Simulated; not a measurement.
# Mg2TlLi, PBE with spin-orbit coupling: a self-consistent calculation at fixed positions

Program: an electronic-structure code (development build), plane waves with its own PAW datasets. The cell is strained, with displaced atoms. It was generated, and needn't be a real material.

## Input

Lengths are in Å, energies in eV and positions fractional. Keys for the starting density, mixing and convergence are left out.

```yaml
crystal:
  lattice:
    - [0.009703, 3.463415, 3.432811]
    - [3.465564, -0.032594, 3.475107]
    - [3.438169, 3.478316, -0.005198]
  atoms:
    - { symbol: Mg, position: [0.302338, 0.291907, 0.2197] }
    - { symbol: Mg, position: [0.757147, 0.700986, 0.799138] }
    - { symbol: Tl, position: [0.990299, 0.03966, 0.974423] }
    - { symbol: Li, position: [0.562489, 0.498058, 0.481757] }
kpoints:
  mp_grid: { grid: [5, 5, 5], shift: [0.5, 0.5, 0.5] }
magnetization:
  noncollinear: true
  spin_orbit: true
scf:
  occupations: { method: fermi_dirac, width: 0.0641 }
hamiltonian:
  pseudopotentials: { kind: paw_fr }
  xc: pbe
basis:
  ecutwfc: 420
```

## Result

- Free energy: -15532.5202 eV per cell, -3883.1300 eV per atom (its zero depends on the PAW datasets)
- Energy extrapolated to zero smearing: -15532.5136 eV per cell
- Valence electrons: 36
- k-points at the start of the run: 63
- Spin: spinor wavefunctions, with every site's spin moment under 0.01 μB

Electrons near each atom are the smooth valence density's integral over a sphere (radii in Å: Mg 1.40, Tl 1.40, Li 1.40). The spheres may overlap, only waves up to 11 Å⁻¹ are summed, and the values aren't ionic charges.

| Atom | Electrons |
|---|---|
| Mg 1 | 8.91 |
| Mg 2 | 8.93 |
| Tl 3 | 11.49 |
| Li 4 | 2.61 |

Long-wave Fourier components of the smooth valence density, as its integral over the cell times exp(-iG·r), in electrons:

| h k l | d, Å | Re | Im |
|---|---|---|---|
| 0 1 0 | 4.039 | 2.08 | -2.37 |
| 0 0 1 | 3.996 | 10.7 | 0.95 |
| 1 1 1 | 3.989 | 9.64 | -0.31 |
| 1 0 0 | 3.973 | 4.73 | 1.79 |
| 1 0 1 | 3.487 | -4.78 | 4.88 |
| 1 1 0 | 3.456 | -3.78 | -0.01 |
| 0 1 1 | 3.447 | -5.09 | 0.10 |
| 0 1 -1 | 2.472 | 17.5 | -1.39 |
| 1 -1 0 | 2.458 | 18.9 | -1.69 |
| 1 2 1 | 2.454 | 17.9 | -4.15 |
| 1 1 2 | 2.445 | 19.1 | -3.13 |
| 2 1 1 | 2.438 | 17.6 | -5.67 |
| 1 0 -1 | 2.428 | 18.2 | -2.79 |
| 1 -1 1 | 2.112 | 6.56 | 1.10 |

This state isn't known to be the ground state.
